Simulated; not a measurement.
# N8, a composed functional: a self-consistent calculation at fixed positions

Program: an electronic-structure code (development build), plane waves with its own PAW datasets. The cell is strained, with displaced atoms. It was generated, and needn't be a real material.

## Input

Lengths are in Å, energies in eV and positions fractional. Keys for the starting density, mixing and convergence are left out.

```yaml
crystal:
  lattice:
    - [5.89466947, -0.00080625, 0.05773311]
    - [-0.00080625, 5.84298194, -0.06327804]
    - [0.05773311, -0.06327804, 5.82214247]
  atoms:
    - { symbol: "N", position: [0.05058194, 0.06420245, 0.04540445] }
    - { symbol: "N", position: [0.43632349, 0.94367244, 0.54223541] }
    - { symbol: "N", position: [0.55247078, 0.4465864, 0.95006446] }
    - { symbol: "N", position: [0.93853658, 0.55625666, 0.44183826] }
    - { symbol: "N", position: [0.94499464, 0.95866414, 0.94693847] }
    - { symbol: "N", position: [0.55370815, 0.0636615, 0.45829617] }
    - { symbol: "N", position: [0.4413801, 0.55355709, 0.05784766] }
    - { symbol: "N", position: [0.06621062, 0.453467, 0.55233527] }
kpoints:
  mp_grid: { grid: [2, 2, 2], shift: [0, 0, 0] }
magnetization:
  spin_polarized: false
scf:
  occupations: { method: fermi_dirac }
hamiltonian:
  pseudopotentials: { kind: paw }
  xc: { exchange: pbe, correlation: pbe, exx: { coeff: 0.25 } }
basis:
  ecutwfc: 420
```

## Result

The hybrid ran on the mesh above. Its free energy and density were then corrected to a 3×3×3 mesh, by adding the change that a PBE run showed between the two meshes.

- Free energy: -3070.7022 eV per cell, -383.8378 eV per atom (its zero depends on the PAW datasets)
- Valence electrons: 40
- k-points at the start of the run: 8
- Spin: not polarised

Electrons near each atom are the smooth valence density's integral over a sphere (radii in Å: N 1.02). The spheres may overlap, only waves up to 11 Å⁻¹ are summed, and the values aren't ionic charges.

| Atom | Electrons |
|---|---|
| N 1 | 5.75 |
| N 2 | 5.53 |
| N 3 | 5.58 |
| N 4 | 5.26 |
| N 5 | 5.75 |
| N 6 | 5.53 |
| N 7 | 5.58 |
| N 8 | 5.26 |

Long-wave Fourier components of the smooth valence density, as its integral over the cell times exp(-iG·r), in electrons:

| h k l | d, Å | Re | Im |
|---|---|---|---|
| 1 0 0 | 5.894 | -0.06 | -0.42 |
| 0 1 0 | 5.842 | -0.17 | -0.53 |
| 0 0 1 | 5.820 | -0.08 | -0.14 |
| 1 0 1 | 4.183 | 0.51 | 0.50 |
| 0 1 -1 | 4.169 | -0.17 | -1.12 |
| 1 1 0 | 4.149 | 0.51 | 0.10 |
| 1 -1 0 | 4.149 | 0.22 | 0.28 |
| 1 0 -1 | 4.101 | 0.37 | 0.12 |
| 0 1 1 | 4.079 | 0.19 | -0.05 |
| 1 -1 1 | 3.426 | 23.6 | 1.19 |
| 1 1 -1 | 3.381 | 23.6 | -0.65 |
| 1 1 1 | 3.376 | 23.1 | -0.30 |
| 1 -1 -1 | 3.333 | 23.4 | 0.93 |
| 2 0 0 | 2.947 | 18.7 | 0.49 |

This state isn't known to be the ground state.
